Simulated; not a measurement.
# GeCl2H, a composed functional: a self-consistent calculation at fixed positions

Program: an electronic-structure code (development build), plane waves with its own PAW datasets. The system is an isolated atom, molecule or cluster in a periodic box.

## Input

Lengths are in Å, energies in eV and positions fractional. Keys for the starting density, mixing and convergence are left out.

```yaml
crystal:
  lattice:
    - [12.967826, 0.0, 0.0]
    - [0.0, 12.967826, 0.0]
    - [0.0, 0.0, 12.967826]
  atoms:
    - { symbol: Ge, position: [0.5, 0.5, 0.5] }
    - { symbol: Cl, position: [0.66871797, 0.5, 0.5] }
    - { symbol: Cl, position: [0.415641015, 0.646114048, 0.5] }
    - { symbol: H, position: [0.442859311, 0.401029424, 0.5] }
kpoints:
  mp_grid: { grid: [1, 1, 1], shift: [0.0, 0.0, 0.0] }
magnetization:
  spin_polarized: true
scf:
  occupations: { method: cold, width: 0.0513 }
hamiltonian:
  pseudopotentials: { kind: paw }
  xc:
    exchange: { pbe: { weight: 1.0, kappa: 0.717, mu: 0.2532 } }
    correlation: pbe
basis:
  ecutwfc: 420
```

## Result

- Free energy: -6495.6086 eV per cell, -1623.9021 eV per atom (its zero depends on the PAW datasets)
- Energy extrapolated to zero smearing: -6495.6086 eV per cell
- Valence electrons: 29
- k-points at the start of the run: 1
- Spin: collinear
- Total spin moment of the cell: about -1.0 μB

Electrons near each atom are the smooth valence density's integral over a sphere (radii in Å: Ge 1.40, Cl 1.28, H 0.66). The spheres may overlap, only waves up to 11 Å⁻¹ are summed, and the values aren't ionic charges. The spin moments are the program's own, from other spheres that don't overlap.

| Atom | Electrons | Spin moment, μB |
|---|---|---|
| Ge 1 | 13.17 | -0.05 |
| Cl 2 | 6.16 | -0.04 |
| Cl 3 | 6.16 | -0.04 |
| H 4 | 0.67 | 0.01 |

Long-wave Fourier components of the smooth valence density, as its integral over the cell times exp(-iG·r), in electrons:

| h k l | d, Å | Re | Im |
|---|---|---|---|
| 0 0 1 | 12.968 | -28.0 | 0.00 |
| 0 1 0 | 12.968 | -25.2 | 4.88 |
| 1 0 0 | 12.968 | -23.6 | 2.19 |
| 0 1 1 | 9.170 | 24.4 | -4.68 |
| 0 1 -1 | 9.170 | 24.4 | -4.68 |
| 1 0 1 | 9.170 | 22.9 | -2.10 |
| 1 0 -1 | 9.170 | 22.9 | -2.10 |
| 1 1 0 | 9.170 | 23.0 | -7.44 |
| 1 -1 0 | 9.170 | 18.1 | 0.57 |
| 1 1 1 | 7.487 | -22.3 | 7.13 |
| 1 1 -1 | 7.487 | -22.3 | 7.13 |
| 1 -1 1 | 7.487 | -17.6 | -0.55 |
| 1 -1 -1 | 7.487 | -17.6 | -0.55 |
| 0 0 2 | 6.484 | 25.4 | 0.00 |

This state isn't known to be the ground state.
